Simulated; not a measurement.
# Si3Mn3Ho3, PBE: a self-consistent calculation at fixed positions

Program: an electronic-structure code (development build), plane waves with its own PAW datasets. The cell is a known structure type with other elements put in, then strained and with its atoms displaced. It was generated, and needn't be a real material.

## Input

Lengths are in Å, energies in eV and positions fractional. Keys for the starting density, mixing and convergence are left out.

```yaml
crystal:
  lattice:
    - [6.779391, 0.102422, 0.173348]
    - [-3.300995, 5.774166, -0.034736]
    - [0.10583, 0.036613, 4.153971]
  atoms:
    - { symbol: Si, position: [0.347576, 0.680076, 0.963391] }
    - { symbol: Si, position: [0.672613, 0.305685, 0.001451] }
    - { symbol: Si, position: [0.024078, 0.019847, 0.529163] }
    - { symbol: Mn, position: [0.266321, 0.003392, 0.981409] }
    - { symbol: Mn, position: [0.764469, 0.774244, 0.998186] }
    - { symbol: Mn, position: [0.98971, 0.22756, 0.993586] }
    - { symbol: Ho, position: [0.558971, 0.010147, 0.46472] }
    - { symbol: Ho, position: [0.431862, 0.439194, 0.450091] }
    - { symbol: Ho, position: [0.001071, 0.568071, 0.567254] }
kpoints:
  mp_grid: { grid: [3, 3, 4], shift: [0.0, 0.0, 0.0] }
magnetization:
  spin_polarized: false
scf:
  occupations: { method: fermi_dirac }
  lower_state_search: "off"
hamiltonian:
  pseudopotentials: { kind: paw }
  xc: pbe
basis:
  ecutwfc: 420
```

## Result

- Free energy: -47555.6710 eV per cell, -5283.9634 eV per atom (its zero depends on the PAW datasets)
- Energy extrapolated to zero smearing: -47554.6256 eV per cell
- Valence electrons: 120
- k-points at the start of the run: 19
- Spin: not polarised

Electrons near each atom are the smooth valence density's integral over a sphere (radii in Å: Si 1.40, Mn 1.40, Ho 1.40). The spheres may overlap, only waves up to 11 Å⁻¹ are summed, and the values aren't ionic charges.

| Atom | Electrons |
|---|---|
| Si 1 | 3.51 |
| Si 2 | 3.59 |
| Si 3 | 3.37 |
| Mn 4 | 14.49 |
| Mn 5 | 14.33 |
| Mn 6 | 14.49 |
| Ho 7 | 19.16 |
| Ho 8 | 19.06 |
| Ho 9 | 19.07 |

Long-wave Fourier components of the smooth valence density, as the integral over the cell of the density times exp(-iG·r), in electrons:

| h k l | d, Å | Re | Im |
|---|---|---|---|
| 1 0 0 | 5.930 | -2.35 | -0.46 |
| 0 1 0 | 5.823 | 2.71 | -1.19 |
| 1 -1 0 | 5.779 | -3.03 | 0.02 |
| 0 0 1 | 4.149 | -7.40 | 1.05 |
| 1 0 1 | 3.487 | 21.7 | 15.8 |
| 1 -1 1 | 3.428 | 24.0 | -5.35 |
| 1 1 0 | 3.412 | -22.1 | 3.21 |
| 0 1 1 | 3.406 | 18.3 | -2.60 |
| 2 -1 0 | 3.385 | -21.2 | 1.79 |
| 0 1 -1 | 3.353 | 26.9 | 3.38 |
| 1 -2 0 | 3.325 | -23.2 | -0.60 |
| 1 0 -1 | 3.318 | 19.7 | -11.6 |
| 1 -1 -1 | 3.316 | 15.5 | 8.12 |
| 2 0 0 | 2.965 | 22.2 | 6.09 |

This state isn't known to be the ground state. Spin polarisation was switched off, and a magnetic state may lie much lower.
